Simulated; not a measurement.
# F12Ga2Mn, a composed functional: a self-consistent calculation at fixed positions

Program: an electronic-structure code (development build), plane waves with its own PAW datasets. The cell is a known structure type with other elements put in, at an estimated volume. It was generated, and needn't be a real material.

## Input

Lengths are in Å, energies in eV and positions fractional. Keys for the starting density, mixing and convergence are left out.

```yaml
crystal:
  lattice:
    - [4.957613, 0.0, 0.0]
    - [2.452269, 4.718798, 0.0]
    - [0.123303, 2.583325, 8.109775]
  atoms:
    - { symbol: F, position: [0.958, 0.2364, 0.5706] }
    - { symbol: F, position: [0.042, 0.7636, 0.4294] }
    - { symbol: F, position: [0.975, 0.2397, 0.8626] }
    - { symbol: F, position: [0.025, 0.7603, 0.1374] }
    - { symbol: Ga, position: [0.23136, 0.99248, 0.76257] }
    - { symbol: Ga, position: [0.76864, 0.00752, 0.23743] }
    - { symbol: F, position: [0.519, 0.7717, 0.9325] }
    - { symbol: F, position: [0.481, 0.2283, 0.0675] }
    - { symbol: Mn, position: [0.5, 0.5, 0.5] }
    - { symbol: F, position: [0.4715, 0.7789, 0.631] }
    - { symbol: F, position: [0.5285, 0.2211, 0.369] }
    - { symbol: F, position: [0.05, 0.7649, 0.7903] }
    - { symbol: F, position: [0.95, 0.2351, 0.2097] }
    - { symbol: F, position: [0.4104, 0.232, 0.6904] }
    - { symbol: F, position: [0.5896, 0.768, 0.3096] }
kpoints:
  mp_grid: { grid: [4, 4, 3], shift: [0.5, 0.5, 0.5] }
magnetization:
  spin_polarized: false
scf:
  occupations: { method: fermi_dirac }
  lower_state_search: "off"
hamiltonian:
  pseudopotentials: { kind: paw }
  xc: { exchange: r2scan, correlation: pbe }
basis:
  ecutwfc: 500
```

## Result

- Free energy: -21191.7247 eV per cell, -1412.7816 eV per atom (its zero depends on the PAW datasets)
- Energy extrapolated to zero smearing: -21191.3215 eV per cell
- Valence electrons: 125
- k-points at the start of the run: 24
- Spin: not polarised

Electrons near each atom are the smooth valence density's integral over a sphere (radii in Å: F 0.96, Ga 1.40, Mn 1.40). The spheres may overlap, only waves up to 11 Å⁻¹ are summed, and the values aren't ionic charges.

| Atom | Electrons |
|---|---|
| F 1 | 6.72 |
| F 2 | 6.72 |
| F 3 | 6.65 |
| F 4 | 6.65 |
| Ga 5 | 14.47 |
| Ga 6 | 14.47 |
| F 7 | 6.64 |
| F 8 | 6.64 |
| Mn 9 | 14.19 |
| F 10 | 6.72 |
| F 11 | 6.72 |
| F 12 | 6.65 |
| F 13 | 6.65 |
| F 14 | 6.72 |
| F 15 | 6.72 |

Long-wave Fourier components of the smooth valence density, as its integral over the cell times exp(-iG·r), in electrons:

| h k l | d, Å | Re | Im |
|---|---|---|---|
| 0 0 1 | 8.110 | -13.6 | 0.00 |
| 0 1 1 | 4.563 | 12.2 | 0.00 |
| 0 1 0 | 4.496 | 17.3 | 0.00 |
| 1 0 0 | 4.360 | -8.29 | 0.00 |
| 1 1 0 | 4.322 | 16.2 | 0.00 |
| 1 1 1 | 4.097 | 15.9 | 0.00 |
| 1 0 -1 | 4.072 | -15.2 | 0.00 |
| 0 0 2 | 4.055 | -15.1 | 0.00 |
| 1 0 1 | 3.645 | 39.1 | 0.00 |
| 0 1 2 | 3.604 | -39.1 | 0.00 |
| 1 1 -1 | 3.583 | -38.2 | 0.00 |
| 0 1 -1 | 3.507 | 12.5 | 0.00 |
| 1 1 2 | 3.227 | 12.3 | 0.00 |
| 1 0 -2 | 3.187 | -14.4 | 0.00 |

This state isn't known to be the ground state.
